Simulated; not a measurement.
# Ba2Ti2O6, PBE +U: a self-consistent calculation at fixed positions

Program: an electronic-structure code (development build), plane waves with its own PAW datasets. The cell matches entry 1542140 of the Crystallography Open Database, at 0.986 times its volume per atom.

## Input

Lengths are in Å, energies in eV and positions fractional. Keys for the starting density, mixing and convergence are left out.

```yaml
crystal:
  lattice:
    - [3.97679554, 3.97679554, 0.0]
    - [3.97679554, -3.97679554, 0.0]
    - [0.0, 0.0, 3.97679554]
  atoms:
    - { symbol: Ba, position: [0.0, 0.0, 0.0] }
    - { symbol: Ba, position: [0.5, 0.5, 0.0] }
    - { symbol: Ti, position: [0.0, 0.5, 0.5] }
    - { symbol: Ti, position: [0.5, 0.0, 0.5] }
    - { symbol: O, position: [0.25, 0.75, 0.5] }
    - { symbol: O, position: [0.75, 0.25, 0.5] }
    - { symbol: O, position: [0.25, 0.25, 0.5] }
    - { symbol: O, position: [0.75, 0.75, 0.5] }
    - { symbol: O, position: [0.0, 0.5, 0.0] }
    - { symbol: O, position: [0.5, 0.0, 0.0] }
kpoints:
  mp_grid: { grid: [3, 3, 5], shift: [0.5, 0.5, 0.5] }
magnetization:
  spin_polarized: false
scf:
  occupations: { method: fermi_dirac }
hamiltonian:
  pseudopotentials: { kind: paw }
  xc: pbe
  hubbard:
    projectors: all-electron-ortho-atomic
    sites: [{ species: Ti, l: d, u_eff: 5.61 }]
basis:
  ecutwfc: 420
```

## Result

- Free energy: -20309.4395 eV per cell, -2030.9439 eV per atom (its zero depends on the PAW datasets)
- Energy extrapolated to zero smearing: -20309.4395 eV per cell
- Valence electrons: 80
- k-points at the start of the run: 9
- Spin: not polarised

Electrons near each atom are the smooth valence density's integral over a sphere (radii in Å: Ba 1.40, Ti 1.40, O 0.95). The spheres may overlap, only waves up to 11 Å⁻¹ are summed, and the values aren't ionic charges.

| Atom | Electrons |
|---|---|
| Ba 1 | 7.47 |
| Ba 2 | 7.47 |
| Ti 3 | 11.64 |
| Ti 4 | 11.64 |
| O 5 | 5.75 |
| O 6 | 5.75 |
| O 7 | 5.75 |
| O 8 | 5.75 |
| O 9 | 5.75 |
| O 10 | 5.75 |

Eigenvalues of the Hubbard occupation matrices (for one spin):

- Ti 3 3d: 0.16 0.16 0.16 0.29 0.29
- Ti 4 3d: 0.16 0.16 0.16 0.29 0.29

Long-wave Fourier components of the smooth valence density, as its integral over the cell times exp(-iG·r), in electrons:

| h k l | d, Å | Re | Im |
|---|---|---|---|
| 1 1 0 | 3.977 | -16.8 | 0.00 |
| 0 0 1 | 3.977 | -16.8 | 0.00 |
| 1 -1 0 | 3.977 | -16.8 | 0.00 |
| 0 2 0 | 2.812 | 10.7 | 0.00 |
| 1 1 1 | 2.812 | 10.7 | 0.00 |
| 1 1 -1 | 2.812 | 10.7 | 0.00 |
| 1 -1 1 | 2.812 | 10.7 | 0.00 |
| 1 -1 -1 | 2.812 | 10.7 | 0.00 |
| 2 0 0 | 2.812 | 10.7 | 0.00 |
| 0 2 1 | 2.296 | 14.2 | 0.00 |
| 0 2 -1 | 2.296 | 14.2 | 0.00 |
| 2 0 1 | 2.296 | 14.2 | 0.00 |
| 2 0 -1 | 2.296 | 14.2 | 0.00 |
| 2 2 0 | 1.988 | 29.4 | 0.00 |

This state isn't known to be the ground state.
